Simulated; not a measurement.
# Mg2Sb2Sr, LDA with spin-orbit coupling: a self-consistent calculation at fixed positions

Program: an electronic-structure code (development build), plane waves with its own PAW datasets. The cell matches entry 7221201 of the Crystallography Open Database, at 1.009 times its volume per atom.

## Input

Lengths are in Å, energies in eV and positions fractional. Keys for the starting density, mixing and convergence are left out.

```yaml
crystal:
  lattice:
    - [4.713582, 0.0, 0.0]
    - [-2.356791, 4.082082, 0.0]
    - [0.0, 0.0, 7.852627]
  atoms:
    - { symbol: Mg, position: [0.3333, 0.6667, 0.6286] }
    - { symbol: Mg, position: [0.6667, 0.3333, 0.3714] }
    - { symbol: Sb, position: [0.3333, 0.6667, 0.2571] }
    - { symbol: Sb, position: [0.6667, 0.3333, 0.7429] }
    - { symbol: Sr, position: [0.0, 0.0, 0.0] }
kpoints:
  mp_grid: { grid: [5, 5, 3], shift: [0.0, 0.0, 0.5] }
magnetization:
  noncollinear: true
  spin_orbit: true
scf:
  occupations: { method: fermi_dirac, width: 0.0657 }
hamiltonian:
  pseudopotentials: { kind: paw_fr }
  xc: lda
basis:
  ecutwfc: 420
```

## Result

- Free energy: -19928.4474 eV per cell, -3985.6895 eV per atom (its zero depends on the PAW datasets)
- Energy extrapolated to zero smearing: -19928.4474 eV per cell
- Valence electrons: 60
- k-points at the start of the run: 24
- Spin: spinor wavefunctions, with every site's spin moment under 0.01 μB

Electrons near each atom are the smooth valence density's integral over a sphere (radii in Å: Mg 1.40, Sb 1.40, Sr 1.40). The spheres may overlap, only waves up to 11 Å⁻¹ are summed, and the values aren't ionic charges.

| Atom | Electrons |
|---|---|
| Mg 1 | 8.89 |
| Mg 2 | 8.89 |
| Sb 3 | 13.29 |
| Sb 4 | 13.29 |
| Sr 5 | 8.00 |

Long-wave Fourier components of the smooth valence density, as its integral over the cell times exp(-iG·r), in electrons:

| h k l | d, Å | Re | Im |
|---|---|---|---|
| 0 0 1 | 7.853 | -5.45 | 0.00 |
| 1 0 0 | 4.082 | -12.9 | 0.00 |
| 0 1 0 | 4.082 | -12.9 | 0.00 |
| 1 -1 0 | 4.082 | -12.9 | 0.00 |
| 0 0 2 | 3.926 | -16.4 | 0.00 |
| 1 0 1 | 3.622 | 3.00 | 0.00 |
| 1 0 -1 | 3.622 | 19.6 | 0.00 |
| 0 1 1 | 3.622 | 19.6 | 0.00 |
| 0 1 -1 | 3.622 | 3.00 | 0.00 |
| 1 -1 1 | 3.622 | 19.6 | 0.00 |
| 1 -1 -1 | 3.622 | 3.01 | 0.00 |
| 0 1 2 | 2.830 | 23.6 | 0.00 |
| 0 1 -2 | 2.830 | 2.42 | 0.00 |
| 1 0 2 | 2.830 | 2.42 | 0.00 |

This state isn't known to be the ground state.
